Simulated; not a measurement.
# Ga4P4, PBE with spin-orbit coupling: a self-consistent calculation at fixed positions

Program: an electronic-structure code (development build), plane waves with its own PAW datasets. The cell is strained, with displaced atoms. It was generated, and needn't be a real material.

## Input

Lengths are in Å, energies in eV and positions fractional. Keys for the starting density, mixing and convergence are left out.

```yaml
crystal:
  lattice:
    - [-5.374269, -0.005973, 0.010099]
    - [-0.010099, 0.020479, 5.448309]
    - [2.688058, 5.383977, 2.739584]
  atoms:
    - { symbol: Ga, position: [0.000131, 0.988086, 0.014395] }
    - { symbol: Ga, position: [0.512592, 0.494047, 0.99675] }
    - { symbol: Ga, position: [0.795212, 0.722533, 0.544296] }
    - { symbol: Ga, position: [0.270809, 0.249354, 0.475273] }
    - { symbol: P, position: [0.864739, 0.058896, 0.287412] }
    - { symbol: P, position: [0.371201, 0.732474, 0.232769] }
    - { symbol: P, position: [0.609837, 0.870561, 0.743265] }
    - { symbol: P, position: [0.14723, 0.40364, 0.751032] }
kpoints:
  mp_grid: { grid: [4, 4, 4], shift: [0.5, 0.0, 0.5] }
magnetization:
  noncollinear: true
  spin_orbit: true
scf:
  occupations: { method: fermi_dirac }
hamiltonian:
  pseudopotentials: { kind: paw_fr }
  xc: pbe
basis:
  ecutwfc: 420
```

## Result

- Free energy: -18154.7644 eV per cell, -2269.3456 eV per atom (its zero depends on the PAW datasets)
- Energy extrapolated to zero smearing: -18154.7619 eV per cell
- Valence electrons: 72
- k-points at the start of the run: 32
- Spin: spinor wavefunctions, with every site's spin moment under 0.01 μB

Electrons near each atom are the smooth valence density's integral over a sphere (radii in Å: Ga 1.40, P 1.39). The spheres may overlap, only waves up to 11 Å⁻¹ are summed, and the values aren't ionic charges.

| Atom | Electrons |
|---|---|
| Ga 1 | 12.55 |
| Ga 2 | 12.29 |
| Ga 3 | 12.87 |
| Ga 4 | 12.07 |
| P 5 | 4.83 |
| P 6 | 4.83 |
| P 7 | 4.79 |
| P 8 | 4.90 |

Long-wave Fourier components of the smooth valence density, as its integral over the cell times exp(-iG·r), in electrons:

| h k l | d, Å | Re | Im |
|---|---|---|---|
| 0 0 1 | 5.371 | -0.05 | 0.67 |
| 0 1 1 | 4.874 | -2.13 | -3.55 |
| 0 1 0 | 4.844 | 0.47 | 2.99 |
| 1 0 -1 | 4.811 | 1.79 | 1.04 |
| 1 0 0 | 4.802 | 1.04 | 0.03 |
| 1 1 0 | 3.833 | -0.57 | 2.88 |
| 1 -1 -1 | 3.819 | 0.97 | 2.46 |
| 1 1 1 | 3.126 | 35.5 | -11.2 |
| 1 -1 -2 | 3.123 | 37.2 | -11.2 |
| 1 1 -1 | 3.115 | 36.9 | 6.74 |
| 1 -1 0 | 3.102 | 35.0 | 0.29 |
| 0 1 2 | 3.003 | 5.97 | -2.63 |
| 1 0 -2 | 2.983 | -5.19 | 2.67 |
| 0 1 -1 | 2.982 | 3.86 | 4.07 |

This state isn't known to be the ground state.
